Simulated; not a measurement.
# F2Al2Ge2, Hartree-Fock: a self-consistent calculation at fixed positions

Program: an electronic-structure code (development build), plane waves with its own PAW datasets. The cell is a known structure type with other elements put in, then strained and with its atoms displaced. It was generated, and needn't be a real material.

## Input

Lengths are in Å, energies in eV and positions fractional. Keys for the starting density, mixing and convergence are left out.

```yaml
crystal:
  lattice:
    - [-0.078141, 3.652549, 0.057132]
    - [3.811202, -0.078141, -0.011553]
    - [1.886415, 1.688875, -6.764862]
  atoms:
    - { symbol: F, position: [0.529243, 0.573908, 0.832181] }
    - { symbol: F, position: [0.392258, 0.847891, 0.30747] }
    - { symbol: Al, position: [0.137788, 0.12752, 0.658541] }
    - { symbol: Al, position: [0.878301, 0.376508, 0.169235] }
    - { symbol: Ge, position: [0.031793, 0.998377, 0.983599] }
    - { symbol: Ge, position: [0.739695, 0.21649, 0.491496] }
kpoints:
  mp_grid: { grid: [4, 3, 2], shift: [0, 0, 0] }
magnetization:
  spin_polarized: false
scf:
  occupations: { method: fermi_dirac }
hamiltonian:
  pseudopotentials: { kind: paw }
  xc: hf
basis:
  ecutwfc: 420
```

## Result

The hybrid ran on the mesh above. Its free energy and density were then corrected to a 5×5×3 mesh, by adding the change that a PBE run showed between the two meshes.

- Free energy: -11157.4366 eV per cell, -1859.5728 eV per atom (its zero depends on the PAW datasets)
- Valence electrons: 48
- k-points at the start of the run: 14
- Spin: not polarised

Electrons near each atom are the smooth valence density's integral over a sphere (radii in Å: F 0.96, Al 1.40, Ge 1.40). The spheres may overlap, only waves up to 11 Å⁻¹ are summed, and the values aren't ionic charges.

| Atom | Electrons |
|---|---|
| F 1 | 6.79 |
| F 2 | 6.79 |
| Al 3 | 2.83 |
| Al 4 | 2.53 |
| Ge 5 | 13.25 |
| Ge 6 | 13.47 |

Long-wave Fourier components of the smooth valence density, as its integral over the cell times exp(-iG·r), in electrons:

| h k l | d, Å | Re | Im |
|---|---|---|---|
| 0 0 1 | 6.785 | 0.85 | 0.10 |
| 0 1 1 | 3.672 | 5.46 | 4.82 |
| 0 1 0 | 3.662 | 11.1 | -4.40 |
| 1 0 0 | 3.551 | 0.70 | 5.71 |
| 1 0 1 | 3.498 | 7.51 | -9.81 |
| 0 0 2 | 3.393 | 12.0 | 11.1 |
| 0 1 2 | 2.921 | 6.59 | -14.1 |
| 0 1 -1 | 2.906 | 1.55 | 15.3 |
| 1 0 -1 | 2.883 | 12.1 | -9.12 |
| 1 0 2 | 2.799 | 15.1 | 3.22 |
| 1 -1 0 | 2.692 | -0.05 | 2.41 |
| 1 1 1 | 2.582 | 0.23 | -0.07 |
| 1 -1 -1 | 2.524 | 20.7 | -13.4 |
| 1 -1 1 | 2.480 | 21.2 | 7.67 |

This state isn't known to be the ground state.
